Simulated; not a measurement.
# Fe4C4O12, PBE +U: a self-consistent calculation at fixed positions

Program: an electronic-structure code (development build), plane waves with its own PAW datasets. The cell matches entry 2104746 of the Crystallography Open Database, at 1.036 times its volume per atom.

## Input

Lengths are in Å, energies in eV and positions fractional. Keys for the starting density, mixing and convergence are left out.

```yaml
crystal:
  lattice:
    - [0.0, 2.7375324, 10.37573139]
    - [4.74154209, 0.0, 0.0]
    - [0.0, -2.7375324, 5.18786569]
  atoms:
    - { symbol: Fe, position: [0.0, 0.0, 0.0], spin: 4.0 }
    - { symbol: Fe, position: [0.5, 0.5, 0.0], spin: 4.0 }
    - { symbol: Fe, position: [0.0, 0.5, 0.5], spin: -4.0 }
    - { symbol: Fe, position: [0.5, 0.0, 0.5], spin: -4.0 }
    - { symbol: C, position: [0.25, 0.0, 0.25] }
    - { symbol: C, position: [0.75, 0.5, 0.25] }
    - { symbol: C, position: [0.25, 0.5, 0.75] }
    - { symbol: C, position: [0.75, 0.0, 0.75] }
    - { symbol: O, position: [0.25, 0.27427, 0.25] }
    - { symbol: O, position: [0.75, 0.77427, 0.25] }
    - { symbol: O, position: [0.387135, 0.862865, 0.97573] }
    - { symbol: O, position: [0.887135, 0.362865, 0.97573] }
    - { symbol: O, position: [0.112865, 0.862865, 0.52427] }
    - { symbol: O, position: [0.612865, 0.362865, 0.52427] }
    - { symbol: O, position: [0.25, 0.22573, 0.75] }
    - { symbol: O, position: [0.75, 0.72573, 0.75] }
    - { symbol: O, position: [0.112865, 0.637135, 0.02427] }
    - { symbol: O, position: [0.612865, 0.137135, 0.02427] }
    - { symbol: O, position: [0.387135, 0.637135, 0.47573] }
    - { symbol: O, position: [0.887135, 0.137135, 0.47573] }
kpoints:
  mp_grid: { grid: [3, 4, 5], shift: [0.0, 0.5, 0.5] }
magnetization:
  spin_polarized: true
scf:
  occupations: { method: fermi_dirac }
hamiltonian:
  pseudopotentials: { kind: paw }
  xc: pbe
  hubbard:
    projectors: all-electron-ortho-atomic
    sites: [{ species: Fe, l: d, u_eff: 2.59 }]
basis:
  ecutwfc: 420
```

## Result

- Free energy: -25727.0321 eV per cell, -1286.3516 eV per atom (its zero depends on the PAW datasets)
- Energy extrapolated to zero smearing: -25727.0321 eV per cell
- Valence electrons: 152
- k-points at the start of the run: 30
- Spin: collinear
- Total spin moment of the cell: about 0.0 μB

Electrons near each atom are the smooth valence density's integral over a sphere (radii in Å: Fe 1.40, C 1.06, O 0.95). The spheres may overlap, only waves up to 11 Å⁻¹ are summed, and the values aren't ionic charges. The spin moments are the program's own, from other spheres that don't overlap.

| Atom | Electrons | Spin moment, μB |
|---|---|---|
| Fe 1 | 15.17 | 3.47 |
| Fe 2 | 15.17 | 3.47 |
| Fe 3 | 15.17 | -3.47 |
| Fe 4 | 15.17 | -3.47 |
| C 5 | 5.79 | 0.00 |
| C 6 | 5.79 | 0.00 |
| C 7 | 5.79 | 0.00 |
| C 8 | 5.79 | 0.00 |
| O 9 | 5.95 | 0.00 |
| O 10 | 5.95 | 0.00 |
| O 11 | 5.95 | 0.00 |
| O 12 | 5.95 | 0.00 |
| O 13 | 5.95 | 0.00 |
| O 14 | 5.95 | 0.00 |
| O 15 | 5.95 | 0.00 |
| O 16 | 5.95 | 0.00 |
| O 17 | 5.95 | 0.00 |
| O 18 | 5.95 | 0.00 |
| O 19 | 5.95 | 0.00 |
| O 20 | 5.95 | 0.00 |

Long-wave Fourier components of the smooth valence density, as its integral over the cell times exp(-iG·r), in electrons:

| h k l | d, Å | Re | Im |
|---|---|---|---|
| 1 1 0 | 3.970 | 0.05 | 0.00 |
| 1 -1 0 | 3.970 | -0.05 | 0.00 |
| 2 0 0 | 3.632 | 26.0 | 0.00 |
| 1 1 1 | 3.632 | 26.1 | 0.00 |
| 1 -1 1 | 3.632 | 26.1 | 0.00 |
| 2 0 2 | 2.824 | 63.0 | 0.00 |
| 3 1 1 | 2.824 | 63.0 | 0.00 |
| 3 -1 1 | 2.824 | 63.0 | 0.00 |
| 4 0 2 | 2.594 | -13.3 | 0.00 |
| 3 1 2 | 2.481 | 0.34 | 0.00 |
| 3 -1 2 | 2.481 | -0.35 | 0.00 |
| 1 1 -1 | 2.371 | 25.9 | 0.00 |
| 1 -1 -1 | 2.371 | 25.9 | 0.00 |
| 0 2 0 | 2.371 | 26.1 | 0.00 |

This state isn't known to be the ground state.
